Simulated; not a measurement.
# Ce2Ag4, PBE: a self-consistent calculation at fixed positions

Program: an electronic-structure code (development build), plane waves with its own PAW datasets. The cell is a known structure type with other elements put in, at an estimated volume. It was generated, and needn't be a real material.

## Input

Lengths are in Å, energies in eV and positions fractional. Keys for the starting density, mixing and convergence are left out.

```yaml
crystal:
  lattice:
    - [-2.43517957, 3.76583318, 4.2739669]
    - [4.87035914, 0.0, 0.0]
    - [2.43517957, 3.76583318, -4.2739669]
  atoms:
    - { symbol: Ce, position: [0.79, 0.54, 0.71] }
    - { symbol: Ce, position: [0.21, 0.46, 0.29] }
    - { symbol: Ag, position: [0.23, 0.17, 0.89] }
    - { symbol: Ag, position: [0.61, 0.17, 0.27] }
    - { symbol: Ag, position: [0.77, 0.83, 0.11] }
    - { symbol: Ag, position: [0.39, 0.83, 0.73] }
kpoints:
  mp_grid: { grid: [3, 4, 3], shift: [0.0, 0.0, 0.0] }
magnetization:
  spin_polarized: true
scf:
  occupations: { method: fermi_dirac }
hamiltonian:
  pseudopotentials: { kind: paw }
  xc: pbe
basis:
  ecutwfc: 420
```

## Result

- Free energy: -43514.3237 eV per cell, -7252.3873 eV per atom (its zero depends on the PAW datasets)
- Energy extrapolated to zero smearing: -43514.0413 eV per cell
- Valence electrons: 100
- k-points at the start of the run: 14
- Spin: collinear
- Total spin moment of the cell: about 2.7 μB

Electrons near each atom are the smooth valence density's integral over a sphere (radii in Å: Ce 1.40, Ag 1.40). The spheres may overlap, only waves up to 11 Å⁻¹ are summed, and the values aren't ionic charges. The spin moments are the program's own, from other spheres that don't overlap.

| Atom | Electrons | Spin moment, μB |
|---|---|---|
| Ce 1 | 9.22 | 1.12 |
| Ce 2 | 9.22 | 1.12 |
| Ag 3 | 18.06 | 0.01 |
| Ag 4 | 18.06 | 0.01 |
| Ag 5 | 18.06 | 0.01 |
| Ag 6 | 18.06 | 0.01 |

Long-wave Fourier components of the smooth valence density, as its integral over the cell times exp(-iG·r), in electrons:

| h k l | d, Å | Re | Im |
|---|---|---|---|
| 0 0 1 | 5.651 | 17.3 | 0.00 |
| 1 0 0 | 5.651 | -17.3 | 0.00 |
| 1 0 -1 | 4.274 | -20.4 | 0.00 |
| 0 1 0 | 4.232 | 15.8 | 0.00 |
| 1 -1 -1 | 4.232 | 15.8 | 0.00 |
| 1 0 1 | 3.766 | 29.9 | 0.00 |
| 0 1 -1 | 2.955 | 19.7 | 0.00 |
| 1 1 0 | 2.955 | -19.7 | 0.00 |
| 1 -1 -2 | 2.955 | 19.7 | 0.00 |
| 2 -1 -1 | 2.955 | -19.7 | 0.00 |
| 0 0 2 | 2.825 | -26.1 | 0.00 |
| 2 0 0 | 2.825 | -26.1 | 0.00 |
| 0 1 2 | 2.813 | 24.8 | 0.00 |
| 1 1 1 | 2.813 | 24.8 | 0.00 |

This state isn't known to be the ground state. An open f shell has many self-consistent states, and a run often ends in a higher one.
